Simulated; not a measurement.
# PdPtB6, r2SCAN with spin-orbit coupling: a self-consistent calculation at fixed positions

Program: an electronic-structure code (development build), plane waves with its own PAW datasets. The cell is a known structure type with other elements put in, at an estimated volume. It was generated, and needn't be a real material.

## Input

Lengths are in Å, energies in eV and positions fractional. Keys for the starting density, mixing and convergence are left out.

```yaml
crystal:
  lattice:
    - [4.574544, 0.0, 0.0]
    - [-2.287272, 3.961675, 0.0]
    - [0.0, -2.641114, 4.333014]
  atoms:
    - { symbol: Pd, position: [0.0, 0.0, 0.0] }
    - { symbol: Pt, position: [0.5, 0.0, 0.5] }
    - { symbol: B, position: [0.2743, 0.1651, 0.7361] }
    - { symbol: B, position: [0.571, 0.8453, 0.7361] }
    - { symbol: B, position: [0.8908, 0.4618, 0.7361] }
    - { symbol: B, position: [0.7257, 0.8349, 0.2639] }
    - { symbol: B, position: [0.429, 0.1547, 0.2639] }
    - { symbol: B, position: [0.1092, 0.5382, 0.2639] }
kpoints:
  mp_grid: { grid: [5, 5, 4], shift: [0.0, 0.5, 0.5] }
magnetization:
  noncollinear: true
  spin_orbit: true
scf:
  occupations: { method: fermi_dirac }
hamiltonian:
  pseudopotentials: { kind: paw_fr }
  xc: r2scan
basis:
  ecutwfc: 500
```

## Result

- Free energy: -20406.3801 eV per cell, -2550.7975 eV per atom (its zero depends on the PAW datasets)
- Energy extrapolated to zero smearing: -20406.3478 eV per cell
- Valence electrons: 54
- k-points at the start of the run: 50
- Spin: spinor wavefunctions, with every site's spin moment under 0.01 μB

Electrons near each atom are the smooth valence density's integral over a sphere (radii in Å: Pd 1.40, Pt 1.40, B 1.15). The spheres may overlap, only waves up to 11 Å⁻¹ are summed, and the values aren't ionic charges.

| Atom | Electrons |
|---|---|
| Pd 1 | 18.69 |
| Pt 2 | 19.79 |
| B 3 | 3.44 |
| B 4 | 3.44 |
| B 5 | 3.44 |
| B 6 | 3.44 |
| B 7 | 3.44 |
| B 8 | 3.44 |

Long-wave Fourier components of the smooth valence density, as its integral over the cell times exp(-iG·r), in electrons:

| h k l | d, Å | Re | Im |
|---|---|---|---|
| 0 0 1 | 4.333 | -0.45 | 0.00 |
| 1 0 0 | 3.790 | -0.33 | 0.00 |
| 1 -1 0 | 3.790 | -0.34 | 0.00 |
| 0 1 -1 | 3.790 | -0.33 | 0.00 |
| 1 0 -1 | 3.383 | 24.9 | 0.00 |
| 1 -1 1 | 3.383 | 24.9 | 0.00 |
| 0 1 0 | 3.383 | 24.9 | 0.00 |
| 0 1 -2 | 2.513 | 18.8 | 0.00 |
| 1 0 1 | 2.513 | 18.8 | 0.00 |
| 1 -1 -1 | 2.513 | 18.8 | 0.00 |
| 1 1 -1 | 2.287 | 14.7 | 0.00 |
| 1 -2 1 | 2.287 | 14.7 | 0.00 |
| 2 -1 0 | 2.287 | 14.7 | 0.00 |
| 0 1 1 | 2.174 | 1.13 | 0.00 |

This state isn't known to be the ground state.
